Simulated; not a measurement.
# GaO3La, a composed functional: a self-consistent calculation at fixed positions

Program: an electronic-structure code (development build), plane waves with its own PAW datasets. The cell is a known structure type with other elements put in, at an estimated volume. It was generated, and needn't be a real material.

## Input

Lengths are in Å, energies in eV and positions fractional. Keys for the starting density, mixing and convergence are left out.

```yaml
crystal:
  lattice:
    - [3.956203, 0.0, 0.0]
    - [0.0, 3.956203, 0.0]
    - [0.0, 0.0, 3.956203]
  atoms:
    - { symbol: Ga, position: [0.5, 0.5, 0.5] }
    - { symbol: O, position: [0.5, 0.5, 0.0] }
    - { symbol: O, position: [0.0, 0.5, 0.5] }
    - { symbol: O, position: [0.5, 0.0, 0.5] }
    - { symbol: La, position: [0.0, 0.0, 0.0] }
kpoints:
  mp_grid: { grid: [3, 3, 3], shift: [0, 0, 0] }
magnetization:
  spin_polarized: false
scf:
  occupations: { method: gaussian, width: 0.2309 }
hamiltonian:
  pseudopotentials: { kind: paw }
  xc:
    exchange: pbe
    correlation: pbe
    exx: { coeff: 0.184, omega: 0.263 }
basis:
  ecutwfc: 420
```

## Result

The hybrid ran on the mesh above. Its free energy and density were then corrected to a 5×5×5 mesh, by adding the change that a PBE run showed between the two meshes.

- Free energy: -11744.2422 eV per cell, -2348.8484 eV per atom (its zero depends on the PAW datasets)
- Valence electrons: 42
- k-points at the start of the run: 4
- Spin: not polarised

Electrons near each atom are the smooth valence density's integral over a sphere (radii in Å: Ga 1.40, O 0.95, La 1.40). The spheres may overlap, only waves up to 11 Å⁻¹ are summed, and the values aren't ionic charges.

| Atom | Electrons |
|---|---|
| Ga 1 | 12.94 |
| O 2 | 5.74 |
| O 3 | 5.74 |
| O 4 | 5.74 |
| La 5 | 7.98 |

Long-wave Fourier components of the smooth valence density, as the integral over the cell of the density times exp(-iG·r), in electrons:

| h k l | d, Å | Re | Im |
|---|---|---|---|
| 0 0 1 | 3.956 | -9.59 | 0.00 |
| 0 1 0 | 3.956 | -9.59 | 0.00 |
| 1 0 0 | 3.956 | -9.59 | 0.00 |
| 0 1 1 | 2.797 | 7.80 | 0.00 |
| 0 1 -1 | 2.797 | 7.80 | 0.00 |
| 1 0 1 | 2.797 | 7.80 | 0.00 |
| 1 0 -1 | 2.797 | 7.80 | 0.00 |
| 1 1 0 | 2.797 | 7.80 | 0.00 |
| 1 -1 0 | 2.797 | 7.80 | 0.00 |
| 1 1 1 | 2.284 | 5.34 | 0.00 |
| 1 1 -1 | 2.284 | 5.34 | 0.00 |
| 1 -1 1 | 2.284 | 5.34 | 0.00 |
| 1 -1 -1 | 2.284 | 5.34 | 0.00 |
| 0 0 2 | 1.978 | 17.2 | 0.00 |

This state isn't known to be the ground state.
